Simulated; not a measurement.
# Sr2H2I2, a composed functional: a self-consistent calculation at fixed positions

Program: an electronic-structure code (development build), plane waves with its own PAW datasets. The cell is a slab in vacuum. It was generated, and needn't be a real material.

## Input

Lengths are in Å, energies in eV and positions fractional. Keys for the starting density, mixing and convergence are left out.

```yaml
crystal:
  lattice:
    - [4.255518, 0.0, 0.0]
    - [0.085049, -8.486968, 0.0]
    - [0.0, 0.0, 19.5559697]
  atoms:
    - { symbol: Sr, position: [0.023324, 0.229187, 0.44584488] }
    - { symbol: Sr, position: [0.476469, 0.816489, 0.55570973] }
    - { symbol: H, position: [0.945982, 0.006702, 0.55285511] }
    - { symbol: H, position: [0.478663, 0.981337, 0.43464989] }
    - { symbol: I, position: [0.004475, 0.681859, 0.4460782] }
    - { symbol: I, position: [0.457949, 0.274868, 0.56535011] }
kpoints:
  mp_grid: { grid: [4, 2, 1], shift: [0.5, 0.0, 0.0] }
magnetization:
  spin_polarized: false
scf:
  occupations: { method: fermi_dirac }
  lower_state_search: "off"
hamiltonian:
  pseudopotentials: { kind: paw }
  xc: { exchange: r2scan, correlation: pbesol }
efield:
  axis: 3
  dipole_correction: true
basis:
  ecutwfc: 500
```

## Result

- Free energy: -22236.2095 eV per cell, -3706.0349 eV per atom (its zero depends on the PAW datasets)
- Energy extrapolated to zero smearing: -22236.2095 eV per cell
- Valence electrons: 56
- k-points at the start of the run: 4
- Spin: not polarised

Electrons near each atom are the smooth valence density's integral over a sphere (radii in Å: Sr 1.40, H 0.66, I 1.40). The spheres may overlap, only waves up to 11 Å⁻¹ are summed, and the values aren't ionic charges.

| Atom | Electrons |
|---|---|
| Sr 1 | 7.94 |
| Sr 2 | 7.94 |
| H 3 | 0.60 |
| H 4 | 0.58 |
| I 5 | 15.14 |
| I 6 | 15.16 |

Long-wave Fourier components of the smooth valence density, as the integral over the cell of the density times exp(-iG·r), in electrons:

| h k l | d, Å | Re | Im |
|---|---|---|---|
| 0 0 1 | 19.556 | -51.5 | 1.12 |
| 0 0 2 | 9.778 | 39.2 | -1.70 |
| 0 1 0 | 8.487 | -2.20 | -1.83 |
| 0 1 1 | 7.785 | 8.00 | 3.17 |
| 0 1 -1 | 7.785 | -3.91 | -0.55 |
| 0 0 3 | 6.519 | -22.4 | 1.44 |
| 0 1 2 | 6.409 | -12.1 | -3.40 |
| 0 1 -2 | 6.409 | 8.84 | 3.48 |
| 0 1 3 | 5.170 | 13.6 | 2.81 |
| 0 1 -3 | 5.170 | -11.6 | -6.21 |
| 0 0 4 | 4.889 | 5.08 | -0.38 |
| 1 0 0 | 4.255 | 0.43 | -5.40 |
| 0 2 0 | 4.244 | -28.7 | -2.60 |
| 0 1 4 | 4.236 | -12.7 | -1.88 |

This state isn't known to be the ground state.
